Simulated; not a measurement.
# Rh4Ca2, r2SCAN: a self-consistent calculation at fixed positions

Program: an electronic-structure code (development build), plane waves with its own PAW datasets. The cell is a known structure type with other elements put in, then strained and with its atoms displaced. It was generated, and needn't be a real material.

## Input

Lengths are in Å, energies in eV and positions fractional. Keys for the starting density, mixing and convergence are left out.

```yaml
crystal:
  lattice:
    - [0.096508, 3.537289, 3.555813]
    - [3.813685, -0.069941, 3.722263]
    - [3.685876, 3.57593, 0.057867]
  atoms:
    - { symbol: Rh, position: [0.653744, 0.585637, 0.631259] }
    - { symbol: Rh, position: [0.167313, 0.562203, 0.642017] }
    - { symbol: Rh, position: [0.630735, 0.564887, 0.134791] }
    - { symbol: Rh, position: [0.628085, 0.07382, 0.651651] }
    - { symbol: Ca, position: [0.058068, 0.949861, 0.964507] }
    - { symbol: Ca, position: [0.277966, 0.221872, 0.217872] }
kpoints:
  mp_grid: { grid: [5, 4, 4], shift: [0.5, 0.0, 0.5] }
magnetization:
  spin_polarized: false
scf:
  occupations: { method: fermi_dirac }
  lower_state_search: "off"
hamiltonian:
  pseudopotentials: { kind: paw }
  xc: r2scan
basis:
  ecutwfc: 500
```

## Result

- Free energy: -29306.0849 eV per cell, -4884.3475 eV per atom (its zero depends on the PAW datasets)
- Energy extrapolated to zero smearing: -29305.9985 eV per cell
- Valence electrons: 88
- k-points at the start of the run: 40
- Spin: not polarised

Electrons near each atom are the smooth valence density's integral over a sphere (radii in Å: Rh 1.40, Ca 1.40). The spheres may overlap, only waves up to 11 Å⁻¹ are summed, and the values aren't ionic charges.

| Atom | Electrons |
|---|---|
| Rh 1 | 16.61 |
| Rh 2 | 16.69 |
| Rh 3 | 16.64 |
| Rh 4 | 16.59 |
| Ca 5 | 8.76 |
| Ca 6 | 8.75 |

Long-wave Fourier components of the smooth valence density, as the integral over the cell of the density times exp(-iG·r), in electrons:

| h k l | d, Å | Re | Im |
|---|---|---|---|
| 0 1 0 | 4.335 | -16.2 | 6.45 |
| 1 1 1 | 4.223 | -8.98 | -14.0 |
| 0 0 1 | 4.139 | -7.77 | 15.5 |
| 1 0 0 | 4.079 | -13.7 | 9.03 |
| 0 1 1 | 3.696 | -0.15 | 0.98 |
| 1 1 0 | 3.604 | -0.32 | -0.25 |
| 1 0 1 | 3.590 | 0.64 | -1.53 |
| 1 2 1 | 2.663 | 7.49 | 7.09 |
| 1 -1 0 | 2.585 | 9.14 | -3.46 |
| 0 1 -1 | 2.582 | 10.1 | -0.95 |
| 1 1 2 | 2.566 | 8.99 | 0.82 |
| 2 1 1 | 2.506 | 9.28 | 6.03 |
| 1 0 -1 | 2.505 | 8.10 | -3.08 |
| 0 2 1 | 2.268 | 5.69 | 22.0 |

This state isn't known to be the ground state.
